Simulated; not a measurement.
# Rh2PbMn, HSE06: a self-consistent calculation at fixed positions

Program: an electronic-structure code (development build), plane waves with its own PAW datasets. The cell is strained, with displaced atoms. It was generated, and needn't be a real material.

## Input

Lengths are in Å, energies in eV and positions fractional. Keys for the starting density, mixing and convergence are left out.

```yaml
crystal:
  lattice:
    - [0.038666, 3.086242, 3.133136]
    - [3.156493, 0.033513, 3.13829]
    - [3.196488, 3.13139, -0.006482]
  atoms:
    - { symbol: Rh, position: [0.229628, 0.227435, 0.271688], spin: 1.0 }
    - { symbol: Rh, position: [0.717662, 0.769787, 0.754852], spin: 1.0 }
    - { symbol: Pb, position: [0.529056, 0.53954, 0.505008], spin: 0.0 }
    - { symbol: Mn, position: [0.999244, 0.037243, 0.964289], spin: 4.5 }
kpoints:
  mp_grid: { grid: [3, 3, 3], shift: [0, 0, 0] }
magnetization:
  spin_polarized: true
scf:
  occupations: { method: fermi_dirac }
hamiltonian:
  pseudopotentials: { kind: paw }
  xc: hse06
basis:
  ecutwfc: 420
```

## Result

The hybrid ran on the mesh above. Its free energy and density were then corrected to a 5×5×5 mesh, by adding the change that a PBE run showed between the two meshes.

- Free energy: -28618.2721 eV per cell, -7154.5680 eV per atom (its zero depends on the PAW datasets)
- Valence electrons: 63
- k-points at the start of the run: 14
- Spin: collinear
- Total spin moment of the cell: about 5.0 μB

Electrons near each atom are the smooth valence density's integral over a sphere (radii in Å: Rh 1.40, Pb 1.40, Mn 1.40). The spheres may overlap, only waves up to 11 Å⁻¹ are summed, and the values aren't ionic charges. The spin moments are the program's own, from other spheres that don't overlap.

| Atom | Electrons | Spin moment, μB |
|---|---|---|
| Rh 1 | 16.57 | 0.26 |
| Rh 2 | 16.53 | 0.27 |
| Pb 3 | 12.49 | -0.02 |
| Mn 4 | 14.34 | 4.14 |

Long-wave Fourier components of the smooth valence density, as its integral over the cell times exp(-iG·r), in electrons:

| h k l | d, Å | Re | Im |
|---|---|---|---|
| 0 0 1 | 3.648 | 0.93 | 2.96 |
| 1 1 1 | 3.638 | 2.44 | 3.80 |
| 0 1 0 | 3.587 | 5.81 | -0.46 |
| 1 0 0 | 3.579 | 1.81 | 1.48 |
| 0 1 1 | 3.156 | -4.11 | -0.62 |
| 1 1 0 | 3.139 | -4.44 | -9.63 |
| 1 0 1 | 3.091 | -4.13 | -1.06 |
| 1 1 2 | 2.237 | 28.4 | -0.48 |
| 1 0 -1 | 2.226 | 28.3 | 1.27 |
| 1 2 1 | 2.225 | 27.2 | -3.74 |
| 0 1 -1 | 2.207 | 27.4 | -3.33 |
| 2 1 1 | 2.198 | 27.0 | 0.91 |
| 1 -1 0 | 2.181 | 27.6 | 4.59 |
| 0 1 2 | 1.913 | 2.94 | 2.80 |

This state isn't known to be the ground state.
